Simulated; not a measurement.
# SrHGeGa, r2SCAN: a self-consistent calculation at fixed positions

Program: an electronic-structure code (development build), plane waves with its own PAW datasets. The cell is strained, with displaced atoms. It was generated, and needn't be a real material.

## Input

Lengths are in Å, energies in eV and positions fractional. Keys for the starting density, mixing and convergence are left out.

```yaml
crystal:
  lattice:
    - [4.182514, 0.025108, -0.022113]
    - [-2.069513, 3.569929, 0.024705]
    - [-0.026026, 0.018548, 4.93018]
  atoms:
    - { symbol: Sr, position: [0.960155, 0.980895, 0.994553] }
    - { symbol: H, position: [0.669027, 0.294889, 0.939456] }
    - { symbol: Ge, position: [0.370433, 0.69439, 0.4404] }
    - { symbol: Ga, position: [0.745056, 0.373259, 0.607482] }
kpoints:
  mp_grid: { grid: [5, 5, 4], shift: [0.0, 0.5, 0.0] }
magnetization:
  spin_polarized: false
scf:
  occupations: { method: fermi_dirac, width: 0.0287 }
  lower_state_search: "off"
hamiltonian:
  pseudopotentials: { kind: paw }
  xc: r2scan
basis:
  ecutwfc: 500
```

## Result

- Free energy: -11666.0307 eV per cell, -2916.5077 eV per atom (its zero depends on the PAW datasets)
- Energy extrapolated to zero smearing: -11666.0307 eV per cell
- Valence electrons: 38
- k-points at the start of the run: 51
- Spin: not polarised

Electrons near each atom are the smooth valence density's integral over a sphere (radii in Å: Sr 1.40, H 0.66, Ge 1.40, Ga 1.40). The spheres may overlap, only waves up to 11 Å⁻¹ are summed, and the values aren't ionic charges.

| Atom | Electrons |
|---|---|
| Sr 1 | 8.11 |
| H 2 | 0.72 |
| Ge 3 | 13.08 |
| Ga 4 | 12.33 |

Long-wave Fourier components of the smooth valence density, as the integral over the cell of the density times exp(-iG·r), in electrons:

| h k l | d, Å | Re | Im |
|---|---|---|---|
| 0 0 1 | 4.930 | -12.0 | 3.12 |
| 1 0 0 | 3.631 | -2.68 | 4.26 |
| 1 -1 0 | 3.593 | -6.76 | 2.59 |
| 0 1 0 | 3.582 | -5.33 | 2.87 |
| 1 0 -1 | 2.931 | 18.8 | -1.13 |
| 1 -1 -1 | 2.922 | 5.41 | -0.45 |
| 1 0 1 | 2.916 | 1.88 | 3.44 |
| 0 1 1 | 2.909 | 19.6 | -6.07 |
| 0 1 -1 | 2.887 | 4.56 | -0.81 |
| 1 -1 1 | 2.886 | 19.9 | -5.09 |
| 0 0 2 | 2.465 | 11.9 | -1.46 |
| 2 -1 0 | 2.091 | 15.4 | -6.15 |
| 1 1 0 | 2.085 | 15.0 | -6.77 |
| 1 -2 0 | 2.063 | 17.4 | 0.70 |

This state isn't known to be the ground state.
